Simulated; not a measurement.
# Na2As4In2K4, PBE: a self-consistent calculation at fixed positions

Program: an electronic-structure code (development build), plane waves with its own PAW datasets. The cell is strained, with displaced atoms. It was generated, and needn't be a real material.

## Input

Lengths are in Å, energies in eV and positions fractional. Keys for the starting density, mixing and convergence are left out.

```yaml
crystal:
  lattice:
    - [-0.000859, -0.062668, 6.828468]
    - [6.547291, 0.047464, -0.000857]
    - [3.327659, 7.655656, -3.485287]
  atoms:
    - { symbol: Na, position: [0.257936, 0.02906, 0.005549] }
    - { symbol: Na, position: [0.736105, 0.005698, 0.99637] }
    - { symbol: As, position: [0.619621, 0.624464, 0.174043] }
    - { symbol: As, position: [0.391124, 0.355455, 0.786617] }
    - { symbol: As, position: [0.869513, 0.843887, 0.783552] }
    - { symbol: As, position: [0.147963, 0.183072, 0.196128] }
    - { symbol: In, position: [0.813061, 0.485792, 0.983439] }
    - { symbol: In, position: [0.227232, 0.51188, 0.009321] }
    - { symbol: K, position: [0.855234, 0.390339, 0.650455] }
    - { symbol: K, position: [0.185198, 0.596305, 0.372828] }
    - { symbol: K, position: [0.660674, 0.003396, 0.345232] }
    - { symbol: K, position: [0.319597, 0.932526, 0.624321] }
kpoints:
  mp_grid: { grid: [3, 3, 3], shift: [0.0, 0.5, 0.0] }
magnetization:
  spin_polarized: false
scf:
  occupations: { method: fermi_dirac }
  lower_state_search: "off"
hamiltonian:
  pseudopotentials: { kind: paw }
  xc: pbe
basis:
  ecutwfc: 420
```

## Result

- Free energy: -39747.8887 eV per cell, -3312.3241 eV per atom (its zero depends on the PAW datasets)
- Energy extrapolated to zero smearing: -39747.8874 eV per cell
- Valence electrons: 140
- k-points at the start of the run: 14
- Spin: not polarised

Electrons near each atom are the smooth valence density's integral over a sphere (radii in Å: Na 1.40, As 1.40, In 1.40, K 1.40). The spheres may overlap, only waves up to 11 Å⁻¹ are summed, and the values aren't ionic charges.

| Atom | Electrons |
|---|---|
| Na 1 | 8.45 |
| Na 2 | 8.42 |
| As 3 | 13.99 |
| As 4 | 13.97 |
| As 5 | 14.10 |
| As 6 | 14.27 |
| In 7 | 11.57 |
| In 8 | 11.59 |
| K 9 | 7.86 |
| K 10 | 7.85 |
| K 11 | 7.85 |
| K 12 | 7.84 |

Long-wave Fourier components of the smooth valence density, as the integral over the cell of the density times exp(-iG·r), in electrons:

| h k l | d, Å | Re | Im |
|---|---|---|---|
| 0 0 1 | 7.599 | 37.2 | 2.00 |
| 1 0 -1 | 6.271 | 7.29 | -0.42 |
| 1 0 0 | 6.185 | 1.94 | -2.45 |
| 0 1 1 | 6.044 | -9.21 | -3.60 |
| 0 1 0 | 5.982 | -8.55 | -1.80 |
| 1 -1 -1 | 4.726 | 1.92 | 0.18 |
| 1 1 0 | 4.725 | -16.9 | 0.82 |
| 1 0 -2 | 4.105 | 7.62 | -3.42 |
| 1 -1 -2 | 4.055 | -32.5 | 7.13 |
| 0 1 2 | 4.035 | -6.69 | 4.36 |
| 1 0 1 | 4.033 | -2.88 | 4.62 |
| 1 1 -1 | 4.017 | 17.3 | -6.19 |
| 1 1 1 | 4.008 | -31.2 | 1.48 |
| 0 1 -1 | 3.979 | -7.69 | -3.82 |

This state isn't known to be the ground state.
